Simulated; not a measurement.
# Sb2Ba2Te6Y2, PBEsol: a self-consistent calculation at fixed positions

Program: an electronic-structure code (development build), plane waves with its own PAW datasets. The cell is a known structure type with other elements put in, at an estimated volume. It was generated, and needn't be a real material.

## Input

Lengths are in Å, energies in eV and positions fractional. Keys for the starting density, mixing and convergence are left out.

```yaml
crystal:
  lattice:
    - [4.488057, 0.0, 0.0]
    - [2.244029, -7.498451, 0.0]
    - [0.0, 0.0, -11.51027]
  atoms:
    - { symbol: Sb, position: [0.4673, 0.0654, 0.75] }
    - { symbol: Sb, position: [0.5327, 0.9346, 0.25] }
    - { symbol: Ba, position: [0.74997, 0.50006, 0.75] }
    - { symbol: Ba, position: [0.25003, 0.49994, 0.25] }
    - { symbol: Te, position: [0.3622, 0.2756, 0.94085] }
    - { symbol: Te, position: [0.6378, 0.7244, 0.44085] }
    - { symbol: Te, position: [0.6378, 0.7244, 0.05915] }
    - { symbol: Te, position: [0.3622, 0.2756, 0.55915] }
    - { symbol: "Y", position: [0.0, 0.0, 0.0] }
    - { symbol: "Y", position: [0.0, 0.0, 0.5] }
    - { symbol: Te, position: [0.07094, 0.85812, 0.75] }
    - { symbol: Te, position: [0.92906, 0.14188, 0.25] }
kpoints:
  mp_grid: { grid: [4, 3, 2], shift: [0.0, 0.5, 0.0] }
magnetization:
  spin_polarized: false
scf:
  occupations: { method: fermi_dirac }
  lower_state_search: "off"
hamiltonian:
  pseudopotentials: { kind: paw }
  xc: pbesol
basis:
  ecutwfc: 420
```

## Result

- Free energy: -73548.2527 eV per cell, -6129.0211 eV per atom (its zero depends on the PAW datasets)
- Energy extrapolated to zero smearing: -73548.0878 eV per cell
- Valence electrons: 168
- k-points at the start of the run: 14
- Spin: not polarised

Electrons near each atom are the smooth valence density's integral over a sphere (radii in Å: Sb 1.40, Ba 1.40, Te 1.40, Y 1.40). The spheres may overlap, only waves up to 11 Å⁻¹ are summed, and the values aren't ionic charges.

| Atom | Electrons |
|---|---|
| Sb 1 | 13.29 |
| Sb 2 | 13.29 |
| Ba 3 | 7.36 |
| Ba 4 | 7.36 |
| Te 5 | 14.22 |
| Te 6 | 14.22 |
| Te 7 | 14.22 |
| Te 8 | 14.22 |
| Y 9 | 8.86 |
| Y 10 | 8.86 |
| Te 11 | 14.31 |
| Te 12 | 14.31 |

Long-wave Fourier components of the smooth valence density, as its integral over the cell times exp(-iG·r), in electrons:

| h k l | d, Å | Re | Im |
|---|---|---|---|
| 0 1 0 | 7.498 | 36.3 | 0.00 |
| 0 1 1 | 6.283 | 8.66 | 0.00 |
| 0 1 -1 | 6.283 | -8.66 | 0.00 |
| 0 0 2 | 5.755 | -9.23 | 0.00 |
| 0 1 2 | 4.566 | -15.7 | 0.00 |
| 0 1 -2 | 4.566 | -15.7 | 0.00 |
| 1 0 0 | 4.300 | -17.1 | 0.00 |
| 1 1 0 | 4.300 | -17.1 | 0.00 |
| 1 0 1 | 4.028 | 17.0 | 0.00 |
| 1 0 -1 | 4.028 | -17.0 | 0.00 |
| 1 1 1 | 4.028 | -17.0 | 0.00 |
| 1 1 -1 | 4.028 | 17.0 | 0.00 |
| 0 2 0 | 3.749 | -10.3 | 0.00 |
| 0 2 1 | 3.565 | -11.3 | 0.00 |

This state isn't known to be the ground state.
